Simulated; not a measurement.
# Li3In2, r2SCAN: a self-consistent calculation at fixed positions

Program: an electronic-structure code (development build), plane waves with its own PAW datasets. The cell is a slab in vacuum. It was generated, and needn't be a real material.

## Input

Lengths are in Å, energies in eV and positions fractional. Keys for the starting density, mixing and convergence are left out.

```yaml
crystal:
  lattice:
    - [4.573123, 0.0, 0.0]
    - [-0.255937, -5.616805, 0.0]
    - [0.0, 0.0, 19.73957411]
  atoms:
    - { symbol: Li, position: [0.497586, 0.648181, 0.56939294] }
    - { symbol: Li, position: [0.059154, 0.935343, 0.53085701] }
    - { symbol: Li, position: [0.534846, 0.795789, 0.43060706] }
    - { symbol: In, position: [0.555352, 0.197941, 0.48537616] }
    - { symbol: In, position: [0.008535, 0.463212, 0.46459216] }
kpoints:
  mp_grid: { grid: [4, 3, 1], shift: [0.5, 0.0, 0.0] }
magnetization:
  spin_polarized: false
scf:
  occupations: { method: fermi_dirac }
  lower_state_search: "off"
hamiltonian:
  pseudopotentials: { kind: paw }
  xc: r2scan
efield:
  axis: 3
  dipole_correction: true
basis:
  ecutwfc: 500
```

## Result

- Free energy: -11838.2346 eV per cell, -2367.6469 eV per atom (its zero depends on the PAW datasets)
- Energy extrapolated to zero smearing: -11838.1974 eV per cell
- Valence electrons: 35
- k-points at the start of the run: 6
- Spin: not polarised

Electrons near each atom are the smooth valence density's integral over a sphere (radii in Å: Li 1.40, In 1.40). The spheres may overlap, only waves up to 11 Å⁻¹ are summed, and the values aren't ionic charges.

| Atom | Electrons |
|---|---|
| Li 1 | 2.38 |
| Li 2 | 2.55 |
| Li 3 | 2.54 |
| In 4 | 11.59 |
| In 5 | 11.53 |

Long-wave Fourier components of the smooth valence density, as its integral over the cell times exp(-iG·r), in electrons:

| h k l | d, Å | Re | Im |
|---|---|---|---|
| 0 0 1 | 19.740 | -33.5 | -3.47 |
| 0 0 2 | 9.870 | 29.4 | 6.51 |
| 0 0 3 | 6.580 | -23.7 | -8.80 |
| 0 1 0 | 5.617 | -5.63 | -7.80 |
| 0 1 1 | 5.402 | 3.82 | 9.47 |
| 0 1 -1 | 5.402 | 6.74 | 6.37 |
| 0 0 4 | 4.935 | 17.4 | 10.2 |
| 0 1 2 | 4.882 | -1.50 | -11.2 |
| 0 1 -2 | 4.882 | -7.10 | -5.24 |
| 1 0 0 | 4.568 | -1.60 | 2.52 |
| 1 0 1 | 4.451 | 2.00 | -3.41 |
| 1 0 -1 | 4.451 | 0.95 | -1.50 |
| 0 1 3 | 4.272 | -1.04 | 12.8 |
| 0 1 -3 | 4.272 | 6.80 | 4.40 |

This state isn't known to be the ground state.
